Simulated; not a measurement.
# Cu2Ni4O8, a composed functional +U: a self-consistent calculation at fixed positions

Program: an electronic-structure code (development build), plane waves with its own PAW datasets. The cell is a known structure type with other elements put in, at an estimated volume. It was generated, and needn't be a real material.

## Input

Lengths are in Å, energies in eV and positions fractional. Keys for the starting density, mixing and convergence are left out.

```yaml
crystal:
  lattice:
    - [-3.026257, 3.026257, 3.871567]
    - [3.026257, -3.026257, 3.871567]
    - [3.026257, 3.026257, -3.871567]
  atoms:
    - { symbol: Cu, position: [0.125, 0.875, 0.25], spin: 1.0 }
    - { symbol: Cu, position: [0.875, 0.125, 0.75], spin: 1.0 }
    - { symbol: Ni, position: [0.0, 0.5, 0.5], spin: 2.0 }
    - { symbol: Ni, position: [0.5, 0.5, 0.5], spin: 2.0 }
    - { symbol: Ni, position: [0.5, 0.5, 0.0], spin: 2.0 }
    - { symbol: Ni, position: [0.5, 0.0, 0.0], spin: 2.0 }
    - { symbol: O, position: [0.7106, 0.2413, 0.4693], spin: 0.0 }
    - { symbol: O, position: [0.2413, 0.272, 0.5307], spin: 0.0 }
    - { symbol: O, position: [0.272, 0.2413, 0.0307], spin: 0.0 }
    - { symbol: O, position: [0.2413, 0.7106, 0.9693], spin: 0.0 }
    - { symbol: O, position: [0.2894, 0.7587, 0.5307], spin: 0.0 }
    - { symbol: O, position: [0.7587, 0.2894, 0.0307], spin: 0.0 }
    - { symbol: O, position: [0.728, 0.7587, 0.9693], spin: 0.0 }
    - { symbol: O, position: [0.7587, 0.728, 0.4693], spin: 0.0 }
kpoints:
  mp_grid: { grid: [4, 4, 4], shift: [0.0, 0.0, 0.0] }
magnetization:
  spin_polarized: true
scf:
  occupations: { method: methfessel_paxton, width: 0.0297 }
hamiltonian:
  pseudopotentials: { kind: paw }
  xc:
    exchange: { pbe: { weight: 1.0, kappa: 0.594, mu: 0.2364 } }
    correlation: { pbe: { weight: 1.0, beta: 0.0713 } }
  hubbard:
    projectors: all-electron-ortho-atomic
    sites:
      - { species: Cu, l: d, u_eff: 4.42 }
      - { species: Ni, l: d, u_eff: 6.92 }
basis:
  ecutwfc: 420
```

## Result

- Free energy: -41137.8326 eV per cell, -2938.4166 eV per atom (its zero depends on the PAW datasets)
- Energy extrapolated to zero smearing: -41137.8324 eV per cell
- Valence electrons: 158
- k-points at the start of the run: 36 (the crystal's symmetry wasn't imposed)
- Spin: collinear
- Total spin moment of the cell: about 2.0 μB

Electrons near each atom are the smooth valence density's integral over a sphere (radii in Å: Cu 1.40, Ni 1.38, O 0.95). The spheres may overlap, only waves up to 11 Å⁻¹ are summed, and the values aren't ionic charges. The spin moments are the program's own, from other spheres that don't overlap.

| Atom | Electrons | Spin moment, μB |
|---|---|---|
| Cu 1 | 19.11 | -0.65 |
| Cu 2 | 19.11 | -0.65 |
| Ni 3 | 17.90 | 1.45 |
| Ni 4 | 17.90 | 1.45 |
| Ni 5 | 17.90 | 1.45 |
| Ni 6 | 17.90 | 1.45 |
| O 7 | 5.62 | -0.31 |
| O 8 | 5.62 | -0.31 |
| O 9 | 5.62 | -0.31 |
| O 10 | 5.62 | -0.31 |
| O 11 | 5.62 | -0.31 |
| O 12 | 5.62 | -0.31 |
| O 13 | 5.62 | -0.31 |
| O 14 | 5.62 | -0.31 |

Long-wave Fourier components of the smooth valence density, as its integral over the cell times exp(-iG·r), in electrons:

| h k l | d, Å | Re | Im |
|---|---|---|---|
| 1 0 0 | 4.769 | -10.7 | 0.00 |
| 0 1 0 | 4.769 | -10.7 | 0.00 |
| 0 1 -1 | 4.769 | 10.7 | 0.00 |
| 1 0 -1 | 4.769 | -10.7 | 0.00 |
| 1 -1 1 | 3.026 | -30.2 | 0.00 |
| 1 -1 -1 | 3.026 | 30.2 | 0.00 |
| 0 2 -1 | 2.871 | -27.5 | 0.00 |
| 1 1 0 | 2.871 | 27.5 | 0.00 |
| 1 1 -2 | 2.871 | -27.5 | 0.00 |
| 2 0 -1 | 2.871 | 27.5 | 0.00 |
| 1 0 1 | 2.555 | -39.8 | 0.00 |
| 0 1 1 | 2.555 | 39.8 | 0.00 |
| 0 1 -2 | 2.555 | -39.8 | 0.00 |
| 1 0 -2 | 2.555 | -39.8 | 0.00 |

This state isn't known to be the ground state.
